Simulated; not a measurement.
# TiB7N8, r2SCAN: a self-consistent calculation at fixed positions

Program: an electronic-structure code (development build), plane waves with its own PAW datasets. The cell is a crystal's, with a point defect. It was generated, and needn't be a real material.

## Input

Lengths are in Å, energies in eV and positions fractional. Keys for the starting density, mixing and convergence are left out.

```yaml
crystal:
  lattice:
    - [0.0, 3.58852455, 3.58852455]
    - [3.58852455, 0.0, 3.58852455]
    - [3.58852455, 3.58852455, 0.0]
  atoms:
    - { symbol: Ti, position: [0.0, 0.0, 0.0], spin: 1.0 }
    - { symbol: B, position: [0.0, 0.0, 0.5] }
    - { symbol: B, position: [0.0, 0.5, 0.0] }
    - { symbol: B, position: [0.0, 0.5, 0.5] }
    - { symbol: B, position: [0.5, 0.0, 0.0] }
    - { symbol: B, position: [0.5, 0.0, 0.5] }
    - { symbol: B, position: [0.5, 0.5, 0.0] }
    - { symbol: B, position: [0.5, 0.5, 0.5] }
    - { symbol: "N", position: [0.124048604, 0.124048604, 0.124048604] }
    - { symbol: "N", position: [0.124048604, 0.124048604, 0.627854189] }
    - { symbol: "N", position: [0.124048604, 0.627854189, 0.124048604] }
    - { symbol: "N", position: [0.125, 0.625, 0.625] }
    - { symbol: "N", position: [0.627854189, 0.124048604, 0.124048604] }
    - { symbol: "N", position: [0.625, 0.125, 0.625] }
    - { symbol: "N", position: [0.625, 0.625, 0.125] }
    - { symbol: "N", position: [0.625, 0.625, 0.625] }
kpoints:
  mp_grid: { grid: [4, 4, 4], shift: [0.0, 0.0, 0.0] }
magnetization:
  spin_polarized: true
scf:
  occupations: { method: fermi_dirac }
hamiltonian:
  pseudopotentials: { kind: paw }
  xc: r2scan
basis:
  ecutwfc: 500
```

## Result

- Free energy: -6682.8368 eV per cell, -417.6773 eV per atom (its zero depends on the PAW datasets)
- Energy extrapolated to zero smearing: -6682.7965 eV per cell
- Valence electrons: 73
- k-points at the start of the run: 8
- Spin: collinear
- Total spin moment of the cell: about 0.8 μB

Electrons near each atom are the smooth valence density's integral over a sphere (radii in Å: Ti 1.40, B 1.15, N 1.02). The spheres may overlap, only waves up to 11 Å⁻¹ are summed, and the values aren't ionic charges. The spin moments are the program's own, from other spheres that don't overlap.

| Atom | Electrons | Spin moment, μB |
|---|---|---|
| Ti 1 | 16.77 | 0.24 |
| B 2 | 4.39 | 0.02 |
| B 3 | 4.39 | 0.02 |
| B 4 | 4.39 | 0.02 |
| B 5 | 4.39 | 0.02 |
| B 6 | 4.39 | 0.02 |
| B 7 | 4.39 | 0.02 |
| B 8 | 4.38 | 0.00 |
| N 9 | 5.95 | 0.00 |
| N 10 | 5.95 | 0.00 |
| N 11 | 5.95 | 0.00 |
| N 12 | 5.58 | 0.00 |
| N 13 | 5.95 | 0.00 |
| N 14 | 5.58 | 0.00 |
| N 15 | 5.58 | 0.00 |
| N 16 | 5.58 | 0.00 |

Long-wave Fourier components of the smooth valence density, as its integral over the cell times exp(-iG·r), in electrons:

| h k l | d, Å | Re | Im |
|---|---|---|---|
| 0 0 1 | 4.144 | 7.47 | 0.03 |
| 0 1 0 | 4.144 | 7.47 | 0.03 |
| 1 0 0 | 4.144 | 7.47 | 0.03 |
| 1 1 1 | 4.144 | 7.47 | -0.03 |
| 0 1 1 | 3.588 | 7.07 | 0.00 |
| 1 0 1 | 3.588 | 7.07 | 0.00 |
| 1 1 0 | 3.588 | 7.07 | 0.00 |
| 0 1 -1 | 2.538 | 5.68 | 0.00 |
| 1 0 -1 | 2.538 | 5.68 | 0.00 |
| 1 1 2 | 2.538 | 5.68 | 0.00 |
| 1 2 1 | 2.538 | 5.68 | 0.00 |
| 1 -1 0 | 2.538 | 5.68 | 0.00 |
| 2 1 1 | 2.538 | 5.68 | 0.00 |
| 0 1 2 | 2.164 | 4.89 | -0.07 |

This state isn't known to be the ground state.
